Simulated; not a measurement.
# Si4Ir4Ca2, r2SCAN: a self-consistent calculation at fixed positions

Program: an electronic-structure code (development build), plane waves with its own PAW datasets. The cell is a known structure type with other elements put in, at an estimated volume. It was generated, and needn't be a real material.

## Input

Lengths are in Å, energies in eV and positions fractional. Keys for the starting density, mixing and convergence are left out.

```yaml
crystal:
  lattice:
    - [0.0, 4.956824, 3.146943]
    - [0.0, -4.956824, 3.146943]
    - [5.743961, 0.0, -3.146943]
  atoms:
    - { symbol: Si, position: [0.3202, 0.6798, 0.0] }
    - { symbol: Si, position: [0.6798, 0.3202, 0.0] }
    - { symbol: Si, position: [0.4298, 0.5702, 0.5] }
    - { symbol: Si, position: [0.0702, 0.9298, 0.5] }
    - { symbol: Ir, position: [0.371, 0.371, 0.742] }
    - { symbol: Ir, position: [0.629, 0.629, 0.258] }
    - { symbol: Ir, position: [0.379, 0.879, 0.758] }
    - { symbol: Ir, position: [0.121, 0.621, 0.242] }
    - { symbol: Ca, position: [0.0, 0.0, 0.0] }
    - { symbol: Ca, position: [0.75, 0.25, 0.5] }
kpoints:
  mp_grid: { grid: [4, 4, 3], shift: [0.5, 0.5, 0.0] }
magnetization:
  spin_polarized: false
scf:
  occupations: { method: fermi_dirac }
  lower_state_search: "off"
hamiltonian:
  pseudopotentials: { kind: paw }
  xc: r2scan
basis:
  ecutwfc: 500
```

## Result

- Free energy: -54002.9051 eV per cell, -5400.2905 eV per atom (its zero depends on the PAW datasets)
- Energy extrapolated to zero smearing: -54002.8575 eV per cell
- Valence electrons: 104
- k-points at the start of the run: 16
- Spin: not polarised

Electrons near each atom are the smooth valence density's integral over a sphere (radii in Å: Si 1.40, Ir 1.40, Ca 1.40). The spheres may overlap, only waves up to 11 Å⁻¹ are summed, and the values aren't ionic charges.

| Atom | Electrons |
|---|---|
| Si 1 | 4.46 |
| Si 2 | 4.46 |
| Si 3 | 4.46 |
| Si 4 | 4.46 |
| Ir 5 | 16.55 |
| Ir 6 | 16.55 |
| Ir 7 | 16.55 |
| Ir 8 | 16.55 |
| Ca 9 | 8.37 |
| Ca 10 | 8.37 |

Long-wave Fourier components of the smooth valence density, as its integral over the cell times exp(-iG·r), in electrons:

| h k l | d, Å | Re | Im |
|---|---|---|---|
| 0 1 0 | 4.823 | -13.4 | 13.4 |
| 0 1 -1 | 4.823 | -13.4 | -13.4 |
| 1 0 0 | 4.823 | -13.4 | -13.4 |
| 1 0 -1 | 4.823 | -13.4 | 13.4 |
| 1 -1 1 | 3.753 | 6.05 | 0.00 |
| 1 -1 -1 | 3.753 | 6.05 | 0.00 |
| 0 1 1 | 3.107 | 20.5 | 20.5 |
| 0 1 -2 | 3.107 | 20.5 | -20.5 |
| 1 0 1 | 3.107 | 20.5 | -20.5 |
| 1 0 -2 | 3.107 | 20.5 | 20.5 |
| 0 0 2 | 2.872 | -23.3 | 0.00 |
| 1 -2 0 | 2.835 | -6.05 | 6.05 |
| 1 -2 1 | 2.835 | -6.05 | -6.05 |
| 2 -1 0 | 2.835 | -6.05 | 6.05 |

This state isn't known to be the ground state.
